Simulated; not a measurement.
# GeCs2F6, PBE: a self-consistent calculation at fixed positions

Program: an electronic-structure code (development build), plane waves with its own PAW datasets. The cell is strained, with displaced atoms. It was generated, and needn't be a real material.

## Input

Lengths are in Å, energies in eV and positions fractional. Keys for the starting density, mixing and convergence are left out.

```yaml
crystal:
  lattice:
    - [-0.157802, 4.309517, 4.33017]
    - [4.354939, -0.118995, 4.291362]
    - [4.365064, 4.280834, -0.12912]
  atoms:
    - { symbol: Ge, position: [0.989085, 0.007005, 0.99773] }
    - { symbol: Cs, position: [0.257146, 0.217064, 0.267965] }
    - { symbol: Cs, position: [0.746047, 0.74346, 0.736988] }
    - { symbol: F, position: [0.793192, 0.193455, 0.2045] }
    - { symbol: F, position: [0.193852, 0.783458, 0.20447] }
    - { symbol: F, position: [0.214749, 0.805871, 0.808631] }
    - { symbol: F, position: [0.789708, 0.19294, 0.804958] }
    - { symbol: F, position: [0.210734, 0.190515, 0.79876] }
    - { symbol: F, position: [0.791586, 0.810581, 0.180224] }
kpoints:
  mp_grid: { grid: [4, 4, 4], shift: [0.0, 0.5, 0.0] }
magnetization:
  spin_polarized: false
scf:
  occupations: { method: fermi_dirac }
  lower_state_search: "off"
hamiltonian:
  pseudopotentials: { kind: paw }
  xc: pbe
basis:
  ecutwfc: 420
```

## Result

- Free energy: -20493.8913 eV per cell, -2277.0990 eV per atom (its zero depends on the PAW datasets)
- Energy extrapolated to zero smearing: -20493.8913 eV per cell
- Valence electrons: 74
- k-points at the start of the run: 32
- Spin: not polarised

Electrons near each atom are the smooth valence density's integral over a sphere (radii in Å: Ge 1.40, Cs 1.40, F 0.96). The spheres may overlap, only waves up to 11 Å⁻¹ are summed, and the values aren't ionic charges.

| Atom | Electrons |
|---|---|
| Ge 1 | 16.34 |
| Cs 2 | 6.72 |
| Cs 3 | 6.71 |
| F 4 | 6.79 |
| F 5 | 6.77 |
| F 6 | 6.80 |
| F 7 | 6.81 |
| F 8 | 6.77 |
| F 9 | 6.81 |

Long-wave Fourier components of the smooth valence density, as its integral over the cell times exp(-iG·r), in electrons:

| h k l | d, Å | Re | Im |
|---|---|---|---|
| 1 0 0 | 5.152 | 21.6 | 0.84 |
| 0 0 1 | 5.109 | 23.5 | 0.19 |
| 0 1 0 | 5.094 | 25.5 | -0.08 |
| 1 1 1 | 4.912 | 25.0 | 0.72 |
| 0 1 1 | 4.434 | 16.2 | 0.29 |
| 1 1 0 | 4.372 | 15.7 | 0.52 |
| 1 0 1 | 4.352 | 15.6 | 0.84 |
| 1 0 -1 | 3.175 | 8.97 | 2.00 |
| 1 -1 0 | 3.161 | 8.62 | 0.61 |
| 0 1 -1 | 3.118 | 9.71 | 0.43 |
| 1 2 1 | 3.055 | 9.79 | 3.25 |
| 1 1 2 | 3.054 | 9.76 | 2.61 |
| 2 1 1 | 3.052 | 7.98 | -1.19 |
| 1 -1 -1 | 2.715 | 6.00 | 0.61 |

This state isn't known to be the ground state.
